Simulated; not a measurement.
# Os4Se8, PBE: a self-consistent calculation at fixed positions

Program: an electronic-structure code (development build), plane waves with its own PAW datasets. The cell is strained, with displaced atoms. It was generated, and needn't be a real material.

## Input

Lengths are in Å, energies in eV and positions fractional. Keys for the starting density, mixing and convergence are left out.

```yaml
crystal:
  lattice:
    - [5.804926, -0.047027, -0.073943]
    - [-0.047027, 5.825978, -0.024653]
    - [-0.073943, -0.024653, 5.859647]
  atoms:
    - { symbol: Os, position: [0.032598, 0.974967, 0.026] }
    - { symbol: Os, position: [0.514688, 0.99329, 0.488731] }
    - { symbol: Os, position: [0.519499, 0.480235, 0.004169] }
    - { symbol: Os, position: [0.05391, 0.455529, 0.523796] }
    - { symbol: Se, position: [0.400752, 0.379637, 0.403866] }
    - { symbol: Se, position: [0.110541, 0.611835, 0.909335] }
    - { symbol: Se, position: [0.859297, 0.127207, 0.62251] }
    - { symbol: Se, position: [0.630032, 0.850551, 0.109057] }
    - { symbol: Se, position: [0.660894, 0.612836, 0.638995] }
    - { symbol: Se, position: [0.885629, 0.380101, 0.100492] }
    - { symbol: Se, position: [0.120187, 0.895793, 0.413851] }
    - { symbol: Se, position: [0.385261, 0.149728, 0.888686] }
kpoints:
  mp_grid: { grid: [3, 3, 3], shift: [0.5, 0.5, 0.0] }
magnetization:
  spin_polarized: false
scf:
  occupations: { method: fermi_dirac }
  lower_state_search: "off"
hamiltonian:
  pseudopotentials: { kind: paw }
  xc: pbe
basis:
  ecutwfc: 420
```

## Result

- Free energy: -89286.9221 eV per cell, -7440.5768 eV per atom (its zero depends on the PAW datasets)
- Energy extrapolated to zero smearing: -89286.8861 eV per cell
- Valence electrons: 192
- k-points at the start of the run: 14
- Spin: not polarised

Electrons near each atom are the smooth valence density's integral over a sphere (radii in Å: Os 1.40, Se 1.40). The spheres may overlap, only waves up to 11 Å⁻¹ are summed, and the values aren't ionic charges.

| Atom | Electrons |
|---|---|
| Os 1 | 15.24 |
| Os 2 | 15.30 |
| Os 3 | 15.62 |
| Os 4 | 15.35 |
| Se 5 | 15.67 |
| Se 6 | 15.71 |
| Se 7 | 15.67 |
| Se 8 | 15.46 |
| Se 9 | 15.36 |
| Se 10 | 15.61 |
| Se 11 | 15.45 |
| Se 12 | 15.63 |

Long-wave Fourier components of the smooth valence density, as its integral over the cell times exp(-iG·r), in electrons:

| h k l | d, Å | Re | Im |
|---|---|---|---|
| 0 0 1 | 5.858 | 2.08 | 3.25 |
| 0 1 0 | 5.825 | -3.81 | -5.30 |
| 1 0 0 | 5.803 | 0.54 | 1.79 |
| 1 0 -1 | 4.176 | 4.28 | 0.74 |
| 0 1 -1 | 4.149 | -9.46 | 9.85 |
| 1 -1 0 | 4.145 | 4.62 | -3.88 |
| 0 1 1 | 4.113 | -2.63 | -0.13 |
| 1 1 0 | 4.078 | -2.64 | 1.57 |
| 1 0 1 | 4.071 | -1.53 | 3.52 |
| 1 -1 -1 | 3.403 | 2.43 | -5.81 |
| 1 1 -1 | 3.385 | 3.03 | 1.46 |
| 1 -1 1 | 3.365 | 4.91 | -10.3 |
| 1 1 1 | 3.310 | -0.50 | -5.63 |
| 0 0 2 | 2.929 | 53.6 | -6.91 |

This state isn't known to be the ground state.
